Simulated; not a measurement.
# Si4Zr2, r2SCAN: a self-consistent calculation at fixed positions

Program: an electronic-structure code (development build), plane waves with its own PAW datasets. The cell matches entry 1528853 of the Crystallography Open Database, at 1.019 times its volume per atom.

## Input

Lengths are in Å, energies in eV and positions fractional. Keys for the starting density, mixing and convergence are left out.

```yaml
crystal:
  lattice:
    - [3.743215, 0.0, 0.0]
    - [1.871608, -7.426056, 0.0]
    - [0.0, 0.0, -3.692903]
  atoms:
    - { symbol: Si, position: [0.75, 0.5, 0.75] }
    - { symbol: Si, position: [0.25, 0.5, 0.25] }
    - { symbol: Zr, position: [0.104, 0.792, 0.75] }
    - { symbol: Zr, position: [0.896, 0.208, 0.25] }
    - { symbol: Si, position: [0.439, 0.122, 0.75] }
    - { symbol: Si, position: [0.561, 0.878, 0.25] }
kpoints:
  mp_grid: { grid: [5, 3, 5], shift: [0.0, 0.5, 0.0] }
magnetization:
  spin_polarized: false
scf:
  occupations: { method: fermi_dirac }
  lower_state_search: "off"
hamiltonian:
  pseudopotentials: { kind: paw }
  xc: r2scan
basis:
  ecutwfc: 500
```

## Result

- Free energy: -10950.1056 eV per cell, -1825.0176 eV per atom (its zero depends on the PAW datasets)
- Energy extrapolated to zero smearing: -10950.0827 eV per cell
- Valence electrons: 40
- k-points at the start of the run: 24
- Spin: not polarised

Electrons near each atom are the smooth valence density's integral over a sphere (radii in Å: Si 1.40, Zr 1.40). The spheres may overlap, only waves up to 11 Å⁻¹ are summed, and the values aren't ionic charges.

| Atom | Electrons |
|---|---|
| Si 1 | 3.38 |
| Si 2 | 3.38 |
| Zr 3 | 10.17 |
| Zr 4 | 10.17 |
| Si 5 | 3.52 |
| Si 6 | 3.52 |

Long-wave Fourier components of the smooth valence density, as its integral over the cell times exp(-iG·r), in electrons:

| h k l | d, Å | Re | Im |
|---|---|---|---|
| 0 1 0 | 7.426 | 3.64 | 0.00 |
| 0 2 0 | 3.713 | -9.23 | 0.00 |
| 1 0 0 | 3.630 | 8.36 | 0.00 |
| 1 1 0 | 3.630 | 8.36 | 0.00 |
| 0 1 1 | 3.307 | -10.8 | 0.00 |
| 0 1 -1 | 3.307 | 10.8 | 0.00 |
| 1 -1 0 | 2.986 | -5.37 | 0.00 |
| 1 2 0 | 2.986 | -5.37 | 0.00 |
| 0 2 1 | 2.618 | -3.57 | 0.00 |
| 0 2 -1 | 2.618 | 3.57 | 0.00 |
| 1 0 1 | 2.589 | 5.12 | 0.00 |
| 1 0 -1 | 2.589 | -5.12 | 0.00 |
| 1 1 1 | 2.589 | -5.12 | 0.00 |
| 1 1 -1 | 2.589 | 5.12 | 0.00 |

This state isn't known to be the ground state.
